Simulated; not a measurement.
# Sn4Hf4, r2SCAN: a self-consistent calculation at fixed positions

Program: an electronic-structure code (development build), plane waves with its own PAW datasets. The cell matches entry 2310242 of the Crystallography Open Database, at 1.047 times its volume per atom.

## Input

Lengths are in Å, energies in eV and positions fractional. Keys for the starting density, mixing and convergence are left out.

```yaml
crystal:
  lattice:
    - [5.680722, 0.0, 0.0]
    - [0.0, 5.680722, 0.0]
    - [0.0, 0.0, 5.680722]
  atoms:
    - { symbol: Sn, position: [0.845, 0.845, 0.845] }
    - { symbol: Sn, position: [0.655, 0.155, 0.345] }
    - { symbol: Sn, position: [0.345, 0.655, 0.155] }
    - { symbol: Sn, position: [0.155, 0.345, 0.655] }
    - { symbol: Hf, position: [0.155, 0.155, 0.155] }
    - { symbol: Hf, position: [0.345, 0.845, 0.655] }
    - { symbol: Hf, position: [0.655, 0.345, 0.845] }
    - { symbol: Hf, position: [0.845, 0.655, 0.345] }
kpoints:
  mp_grid: { grid: [3, 3, 3], shift: [0.5, 0.5, 0.5] }
magnetization:
  spin_polarized: false
scf:
  occupations: { method: fermi_dirac }
  lower_state_search: "off"
hamiltonian:
  pseudopotentials: { kind: paw }
  xc: r2scan
basis:
  ecutwfc: 500
```

## Result

- Free energy: -87088.9712 eV per cell, -10886.1214 eV per atom (its zero depends on the PAW datasets)
- Energy extrapolated to zero smearing: -87088.8524 eV per cell
- Valence electrons: 160
- k-points at the start of the run: 4
- Spin: not polarised

Electrons near each atom are the smooth valence density's integral over a sphere (radii in Å: Sn 1.40, Hf 1.40). The spheres may overlap, only waves up to 11 Å⁻¹ are summed, and the values aren't ionic charges.

| Atom | Electrons |
|---|---|
| Sn 1 | 12.41 |
| Sn 2 | 12.41 |
| Sn 3 | 12.41 |
| Sn 4 | 12.41 |
| Hf 5 | 23.84 |
| Hf 6 | 23.84 |
| Hf 7 | 23.84 |
| Hf 8 | 23.84 |

Long-wave Fourier components of the smooth valence density, as its integral over the cell times exp(-iG·r), in electrons:

| h k l | d, Å | Re | Im |
|---|---|---|---|
| 0 1 1 | 4.017 | 0.00 | -19.1 |
| 0 1 -1 | 4.017 | 0.00 | -19.1 |
| 1 0 1 | 4.017 | 0.00 | -19.1 |
| 1 0 -1 | 4.017 | 0.00 | 19.1 |
| 1 1 0 | 4.017 | 0.00 | -19.1 |
| 1 -1 0 | 4.017 | 0.00 | -19.1 |
| 1 1 1 | 3.280 | 19.2 | 21.5 |
| 1 1 -1 | 3.280 | 19.2 | -21.5 |
| 1 -1 1 | 3.280 | 19.2 | -21.5 |
| 1 -1 -1 | 3.280 | 19.2 | 21.5 |
| 0 0 2 | 2.840 | -35.9 | 0.00 |
| 0 2 0 | 2.840 | -35.9 | 0.00 |
| 2 0 0 | 2.840 | -35.9 | 0.00 |
| 0 1 2 | 2.541 | 0.00 | -17.3 |

This state isn't known to be the ground state.
